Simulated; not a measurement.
# Ga2H2I2, a composed functional: a self-consistent calculation at fixed positions

Program: an electronic-structure code (development build), plane waves with its own PAW datasets. The cell is a known structure type with other elements put in, at an estimated volume, with no exact symmetry. It was generated, and needn't be a real material.

## Input

Lengths are in Å, energies in eV and positions fractional. Keys for the starting density, mixing and convergence are left out.

```yaml
crystal:
  lattice:
    - [4.35847782, 0.00099491, -0.00227781]
    - [0.00099491, 4.36067205, 0.02548388]
    - [-0.00371076, 0.04152422, 7.07121268]
  atoms:
    - { symbol: Ga, position: [0.027511, 0.494001, 0.183398] }
    - { symbol: Ga, position: [0.466414, 0.996532, 0.817292] }
    - { symbol: H, position: [0.030529, 0.984523, 0.964937] }
    - { symbol: H, position: [0.507593, 0.467308, 0.018526] }
    - { symbol: I, position: [0.941027, 0.554343, 0.67694] }
    - { symbol: I, position: [0.449636, 0.054428, 0.3394] }
kpoints:
  mp_grid: { grid: [4, 4, 3], shift: [0.5, 0.5, 0.0] }
magnetization:
  spin_polarized: false
scf:
  occupations: { method: methfessel_paxton, width: 0.0157 }
  lower_state_search: "off"
hamiltonian:
  pseudopotentials: { kind: paw }
  xc: { exchange: { slater: 0.27, rpbe: 0.73 }, correlation: pbe }
basis:
  ecutwfc: 420
```

## Result

- Free energy: -22464.7682 eV per cell, -3744.1280 eV per atom (its zero depends on the PAW datasets)
- Energy extrapolated to zero smearing: -22464.7682 eV per cell
- Valence electrons: 62
- k-points at the start of the run: 24
- Spin: not polarised

Electrons near each atom are the smooth valence density's integral over a sphere (radii in Å: Ga 1.40, H 0.66, I 1.40). The spheres may overlap, only waves up to 11 Å⁻¹ are summed, and the values aren't ionic charges.

| Atom | Electrons |
|---|---|
| Ga 1 | 11.49 |
| Ga 2 | 11.48 |
| H 3 | 0.50 |
| H 4 | 0.50 |
| I 5 | 15.03 |
| I 6 | 15.03 |

Long-wave Fourier components of the smooth valence density, as its integral over the cell times exp(-iG·r), in electrons:

| h k l | d, Å | Re | Im |
|---|---|---|---|
| 0 0 1 | 7.071 | -3.32 | 0.83 |
| 0 1 0 | 4.360 | 0.00 | -0.26 |
| 1 0 0 | 4.359 | -0.17 | -3.50 |
| 0 1 1 | 3.731 | -8.49 | -0.90 |
| 1 0 -1 | 3.712 | 7.67 | -3.54 |
| 1 0 1 | 3.708 | -5.52 | 0.28 |
| 0 1 -1 | 3.692 | 6.48 | 1.27 |
| 0 0 2 | 3.535 | -23.4 | 1.41 |
| 1 1 0 | 3.083 | -37.2 | -0.88 |
| 1 -1 0 | 3.082 | -32.5 | -13.3 |
| 1 -1 -1 | 2.835 | -2.39 | 5.68 |
| 1 1 1 | 2.834 | 6.92 | -0.57 |
| 1 1 -1 | 2.818 | 0.12 | -0.07 |
| 1 -1 1 | 2.816 | 5.22 | 5.53 |

This state isn't known to be the ground state.
